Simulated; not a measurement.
# B8H4Li4, r2SCAN: a self-consistent calculation at fixed positions

Program: an electronic-structure code (development build), plane waves with its own PAW datasets. The cell is a known structure type with other elements put in, at an estimated volume. It was generated, and needn't be a real material.

## Input

Lengths are in Å, energies in eV and positions fractional. Keys for the starting density, mixing and convergence are left out.

```yaml
crystal:
  lattice:
    - [5.042686, 0.0, 0.0]
    - [0.0, 5.113727, 0.0]
    - [-2.435604, 0.0, 4.489743]
  atoms:
    - { symbol: B, position: [0.4555, 0.3924, 0.2617] }
    - { symbol: B, position: [0.5445, 0.8924, 0.2383] }
    - { symbol: B, position: [0.5445, 0.6076, 0.7383] }
    - { symbol: B, position: [0.4555, 0.1076, 0.7617] }
    - { symbol: B, position: [0.9921, 0.1645, 0.1672] }
    - { symbol: B, position: [0.0079, 0.6645, 0.3328] }
    - { symbol: B, position: [0.0079, 0.8355, 0.8328] }
    - { symbol: B, position: [0.9921, 0.3355, 0.6672] }
    - { symbol: H, position: [0.2376, 0.1311, 0.9851] }
    - { symbol: H, position: [0.7624, 0.6311, 0.5149] }
    - { symbol: H, position: [0.7624, 0.8689, 0.0149] }
    - { symbol: H, position: [0.2376, 0.3689, 0.4851] }
    - { symbol: Li, position: [0.284, 0.649, 0.052] }
    - { symbol: Li, position: [0.716, 0.149, 0.448] }
    - { symbol: Li, position: [0.716, 0.351, 0.948] }
    - { symbol: Li, position: [0.284, 0.851, 0.552] }
kpoints:
  mp_grid: { grid: [4, 4, 4], shift: [0.0, 0.5, 0.0] }
magnetization:
  spin_polarized: false
scf:
  occupations: { method: fermi_dirac }
  lower_state_search: "off"
hamiltonian:
  pseudopotentials: { kind: paw }
  xc: r2scan
basis:
  ecutwfc: 500
```

## Result

- Free energy: -2097.9628 eV per cell, -131.1227 eV per atom (its zero depends on the PAW datasets)
- Energy extrapolated to zero smearing: -2097.8781 eV per cell
- Valence electrons: 40
- k-points at the start of the run: 20
- Spin: not polarised

Electrons near each atom are the smooth valence density's integral over a sphere (radii in Å: B 1.15, H 0.66, Li 1.40). The spheres may overlap, only waves up to 11 Å⁻¹ are summed, and the values aren't ionic charges.

| Atom | Electrons |
|---|---|
| B 1 | 2.49 |
| B 2 | 2.49 |
| B 3 | 2.49 |
| B 4 | 2.49 |
| B 5 | 2.43 |
| B 6 | 2.43 |
| B 7 | 2.43 |
| B 8 | 2.43 |
| H 9 | 0.54 |
| H 10 | 0.54 |
| H 11 | 0.54 |
| H 12 | 0.54 |
| Li 13 | 4.71 |
| Li 14 | 4.71 |
| Li 15 | 4.71 |
| Li 16 | 4.71 |

Long-wave Fourier components of the smooth valence density, as its integral over the cell times exp(-iG·r), in electrons:

| h k l | d, Å | Re | Im |
|---|---|---|---|
| 1 0 0 | 4.433 | -1.56 | 0.00 |
| 0 1 1 | 3.374 | -1.00 | 0.00 |
| 0 1 -1 | 3.374 | -1.00 | 0.00 |
| 1 1 0 | 3.349 | 3.96 | 0.00 |
| 1 -1 0 | 3.349 | -3.96 | 0.00 |
| 1 1 -1 | 3.318 | -0.81 | 0.00 |
| 1 -1 -1 | 3.318 | -0.81 | 0.00 |
| 0 2 0 | 2.557 | -3.33 | 0.00 |
| 1 0 -2 | 2.553 | 4.28 | 0.00 |
| 1 1 1 | 2.314 | 3.55 | 0.00 |
| 1 -1 1 | 2.314 | 3.55 | 0.00 |
| 1 1 -2 | 2.284 | 6.17 | 0.00 |
| 1 -1 -2 | 2.284 | -6.17 | 0.00 |
| 2 1 -1 | 2.261 | 4.22 | 0.00 |

This state isn't known to be the ground state.
